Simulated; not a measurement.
# U2Sb2, PBE +U: a self-consistent calculation at fixed positions

Program: an electronic-structure code (development build), plane waves with its own PAW datasets. The cell is a known structure type with other elements put in, at an estimated volume. It was generated, and needn't be a real material.

## Input

Lengths are in Å, energies in eV and positions fractional. Keys for the starting density, mixing and convergence are left out.

```yaml
crystal:
  lattice:
    - [6.44236866, 3.22118433, 3.22118433]
    - [3.22118433, 6.44236866, 3.22118433]
    - [3.22118433, 3.22118433, 6.44236866]
  atoms:
    - { symbol: U, position: [0.0, 0.0, 0.0], spin: 3.0 }
    - { symbol: U, position: [0.5, 0.5, 0.5], spin: 3.0 }
    - { symbol: Sb, position: [0.25, 0.25, 0.25] }
    - { symbol: Sb, position: [0.75, 0.75, 0.75] }
kpoints:
  mp_grid: { grid: [5, 5, 5], shift: [0.5, 0.5, 0.5] }
magnetization:
  spin_polarized: true
scf:
  occupations: { method: fermi_dirac, width: 0.0255 }
hamiltonian:
  pseudopotentials: { kind: paw }
  xc: pbe
  hubbard:
    projectors: all-electron-ortho-atomic
    sites: [{ species: U, l: f, u_eff: 4.84 }]
basis:
  ecutwfc: 420
```

## Result

- Free energy: -41148.9191 eV per cell, -10287.2298 eV per atom (its zero depends on the PAW datasets)
- Energy extrapolated to zero smearing: -41148.9181 eV per cell
- Valence electrons: 58
- k-points at the start of the run: 19
- Spin: collinear
- Total spin moment of the cell: about 5.9 μB

Electrons near each atom are the smooth valence density's integral over a sphere (radii in Å: U 1.40, Sb 1.40). The spheres may overlap, only waves up to 11 Å⁻¹ are summed, and the values aren't ionic charges. The spin moments are the program's own, from other spheres that don't overlap.

| Atom | Electrons | Spin moment, μB |
|---|---|---|
| U 1 | 10.86 | 2.81 |
| U 2 | 10.86 | 2.81 |
| Sb 3 | 13.28 | -0.10 |
| Sb 4 | 13.28 | -0.10 |

Long-wave Fourier components of the smooth valence density, as the integral over the cell of the density times exp(-iG·r), in electrons:

| h k l | d, Å | Re | Im |
|---|---|---|---|
| 0 1 1 | 3.720 | -6.14 | 0.00 |
| 1 0 1 | 3.720 | -6.14 | 0.00 |
| 1 1 0 | 3.720 | -6.14 | 0.00 |
| 2 2 2 | 3.720 | -6.18 | 0.00 |
| 1 1 2 | 3.221 | 31.2 | 0.00 |
| 1 2 1 | 3.221 | 31.2 | 0.00 |
| 2 1 1 | 3.221 | 31.2 | 0.00 |
| 0 1 -1 | 2.278 | 20.0 | 0.00 |
| 1 0 -1 | 2.278 | 20.0 | 0.00 |
| 1 -1 0 | 2.278 | 20.0 | 0.00 |
| 2 3 3 | 2.278 | 20.0 | 0.00 |
| 3 2 3 | 2.278 | 20.0 | 0.00 |
| 3 3 2 | 2.278 | 20.0 | 0.00 |
| 0 0 2 | 1.942 | -7.12 | 0.00 |

This state isn't known to be the ground state. An open f shell has many self-consistent states, and a run often ends in a higher one.
